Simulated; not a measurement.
# O11FTi4B4, r2SCAN: a self-consistent calculation at fixed positions

Program: an electronic-structure code (development build), plane waves with its own PAW datasets. The cell is a crystal's, with a point defect. It was generated, and needn't be a real material.

## Input

Lengths are in Å, energies in eV and positions fractional. Keys for the starting density, mixing and convergence are left out.

```yaml
crystal:
  lattice:
    - [7.061815, 4.039571, -0.097964]
    - [-2.309131, 3.961963, 0.037382]
    - [-0.094578, -2.649874, 4.886349]
  atoms:
    - { symbol: O, position: [0.500639, 0.712058, 0.76211] }
    - { symbol: O, position: [0.960829, 0.216163, 0.744883] }
    - { symbol: O, position: [0.261645, 0.211289, 0.755879] }
    - { symbol: O, position: [0.773574, 0.709526, 0.742707] }
    - { symbol: O, position: [0.118134, 0.685071, 0.738919] }
    - { symbol: O, position: [0.623381, 0.220037, 0.795724] }
    - { symbol: O, position: [0.028384, 0.742345, 0.228401] }
    - { symbol: O, position: [0.510766, 0.300891, 0.250759] }
    - { symbol: O, position: [0.226477, 0.280318, 0.241289] }
    - { symbol: O, position: [0.708418, 0.748442, 0.219033] }
    - { symbol: F, position: [0.373402, 0.821642, 0.259196] }
    - { symbol: O, position: [0.876649, 0.318917, 0.25665] }
    - { symbol: Ti, position: [9.7e-05, 0.021943, 0.995323] }
    - { symbol: Ti, position: [0.496686, 0.4742, 0.992122] }
    - { symbol: Ti, position: [0.243946, 0.717028, 0.490304] }
    - { symbol: Ti, position: [0.762591, 0.25432, 0.536848] }
    - { symbol: B, position: [0.122444, 0.369377, 0.744202] }
    - { symbol: B, position: [0.629696, 0.865421, 0.761842] }
    - { symbol: B, position: [0.381877, 0.119482, 0.257958] }
    - { symbol: B, position: [0.889019, 0.624111, 0.246318] }
kpoints:
  mp_grid: { grid: [3, 4, 4], shift: [0.5, 0.5, 0.0] }
magnetization:
  spin_polarized: false
scf:
  occupations: { method: fermi_dirac, width: 0.0538 }
  lower_state_search: "off"
hamiltonian:
  pseudopotentials: { kind: paw }
  xc: r2scan
basis:
  ecutwfc: 500
```

## Result

- Free energy: -17725.3605 eV per cell, -886.2680 eV per atom (its zero depends on the PAW datasets)
- Energy extrapolated to zero smearing: -17725.2659 eV per cell
- Valence electrons: 133
- k-points at the start of the run: 24
- Spin: not polarised

Electrons near each atom are the smooth valence density's integral over a sphere (radii in Å: O 0.95, F 0.96, Ti 1.40, B 1.15). The spheres may overlap, only waves up to 11 Å⁻¹ are summed, and the values aren't ionic charges.

| Atom | Electrons |
|---|---|
| O 1 | 6.07 |
| O 2 | 6.01 |
| O 3 | 5.97 |
| O 4 | 5.97 |
| O 5 | 5.89 |
| O 6 | 5.89 |
| O 7 | 6.03 |
| O 8 | 5.99 |
| O 9 | 5.94 |
| O 10 | 5.82 |
| F 11 | 6.92 |
| O 12 | 5.90 |
| Ti 13 | 11.56 |
| Ti 14 | 12.18 |
| Ti 15 | 11.59 |
| Ti 16 | 11.70 |
| B 17 | 4.71 |
| B 18 | 5.25 |
| B 19 | 5.11 |
| B 20 | 4.85 |

Long-wave Fourier components of the smooth valence density, as its integral over the cell times exp(-iG·r), in electrons:

| h k l | d, Å | Re | Im |
|---|---|---|---|
| 1 0 0 | 7.789 | 0.58 | -0.14 |
| 0 0 1 | 4.887 | 3.10 | 1.45 |
| 1 0 -1 | 4.813 | 2.99 | 0.29 |
| 0 1 0 | 4.177 | -5.90 | -2.03 |
| 0 1 -1 | 4.126 | -1.26 | -3.81 |
| 2 0 0 | 3.894 | 1.15 | -0.16 |
| 1 -1 0 | 3.892 | 1.18 | 0.08 |
| 1 1 -1 | 3.840 | -1.21 | -2.69 |
| 1 0 1 | 3.688 | -7.28 | 3.24 |
| 2 0 -1 | 3.593 | 17.1 | -1.44 |
| 1 1 0 | 3.502 | 20.4 | -2.05 |
| 1 -1 1 | 3.478 | 22.2 | -0.53 |
| 2 -1 0 | 3.047 | -3.88 | 3.05 |
| 2 1 -1 | 3.017 | -1.25 | -2.84 |

This state isn't known to be the ground state.
